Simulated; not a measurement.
# O6F2K6C2, a composed functional: a self-consistent calculation at fixed positions

Program: an electronic-structure code (development build), plane waves with its own PAW datasets. The cell is a slab in vacuum. It was generated, and needn't be a real material.

## Input

Lengths are in Å, energies in eV and positions fractional. Keys for the starting density, mixing and convergence are left out.

```yaml
crystal:
  lattice:
    - [7.168482, 0.0, 0.0]
    - [2.990298, 6.256336, 0.0]
    - [0.0, 0.0, 17.350317]
  atoms:
    - { symbol: O, position: [0.681036, 0.043361, 0.147005] }
    - { symbol: O, position: [0.894251, 0.729269, 0.197323] }
    - { symbol: O, position: [0.984516, 0.798017, 0.064906] }
    - { symbol: O, position: [0.667405, 0.289275, 0.315848] }
    - { symbol: O, position: [0.442491, 0.588532, 0.249505] }
    - { symbol: O, position: [0.071485, 0.262576, 0.012118] }
    - { symbol: F, position: [0.155249, 0.133297, 0.237391] }
    - { symbol: F, position: [0.530389, 0.521103, 0.055131] }
    - { symbol: K, position: [0.278544, 0.407859, 0.12686] }
    - { symbol: K, position: [0.020195, 0.435, 0.341847] }
    - { symbol: K, position: [0.567807, 0.936821, 0.296004] }
    - { symbol: K, position: [0.084756, 0.880686, 0.302597] }
    - { symbol: K, position: [0.349, 0.900877, 0.114841] }
    - { symbol: K, position: [0.807196, 0.33263, 0.163937] }
    - { symbol: C, position: [0.864279, 0.847174, 0.133716] }
    - { symbol: C, position: [0.50157, 0.487897, 0.316733] }
kpoints:
  mp_grid: { grid: [3, 3, 1], shift: [0.0, 0.0, 0.0] }
magnetization:
  spin_polarized: false
scf:
  occupations: { method: fermi_dirac }
  lower_state_search: "off"
hamiltonian:
  pseudopotentials: { kind: paw }
  xc: { exchange: r2scan, correlation: pbe }
basis:
  ecutwfc: 500
```

## Result

- Free energy: -14788.0982 eV per cell, -924.2561 eV per atom (its zero depends on the PAW datasets)
- Energy extrapolated to zero smearing: -14787.8652 eV per cell
- Valence electrons: 112
- k-points at the start of the run: 5
- Spin: not polarised

Electrons near each atom are the smooth valence density's integral over a sphere (radii in Å: O 0.95, F 0.96, K 1.40, C 1.06). The spheres may overlap, only waves up to 11 Å⁻¹ are summed, and the values aren't ionic charges.

| Atom | Electrons |
|---|---|
| O 1 | 5.75 |
| O 2 | 5.90 |
| O 3 | 5.67 |
| O 4 | 5.80 |
| O 5 | 5.87 |
| O 6 | 5.22 |
| F 7 | 6.75 |
| F 8 | 6.68 |
| K 9 | 7.84 |
| K 10 | 7.80 |
| K 11 | 7.83 |
| K 12 | 7.90 |
| K 13 | 7.83 |
| K 14 | 7.87 |
| C 15 | 4.82 |
| C 16 | 4.59 |

Long-wave Fourier components of the smooth valence density, as the integral over the cell of the density times exp(-iG·r), in electrons:

| h k l | d, Å | Re | Im |
|---|---|---|---|
| 0 0 1 | 17.350 | 30.4 | -83.9 |
| 0 0 2 | 8.675 | -30.1 | -23.1 |
| 1 0 0 | 6.468 | 4.30 | -0.02 |
| 0 1 0 | 6.256 | -2.64 | -1.68 |
| 1 0 1 | 6.060 | 3.65 | -3.42 |
| 1 0 -1 | 6.060 | -0.59 | -1.33 |
| 1 1 0 | 5.961 | 7.01 | -1.04 |
| 0 1 1 | 5.885 | -0.12 | 0.04 |
| 0 1 -1 | 5.885 | -0.59 | 2.07 |
| 0 0 3 | 5.783 | 7.36 | -1.74 |
| 1 1 1 | 5.638 | 2.86 | -4.88 |
| 1 1 -1 | 5.638 | 1.18 | 6.00 |
| 1 0 2 | 5.185 | 2.43 | -2.58 |
| 1 0 -2 | 5.185 | 1.76 | -5.66 |

This state isn't known to be the ground state.
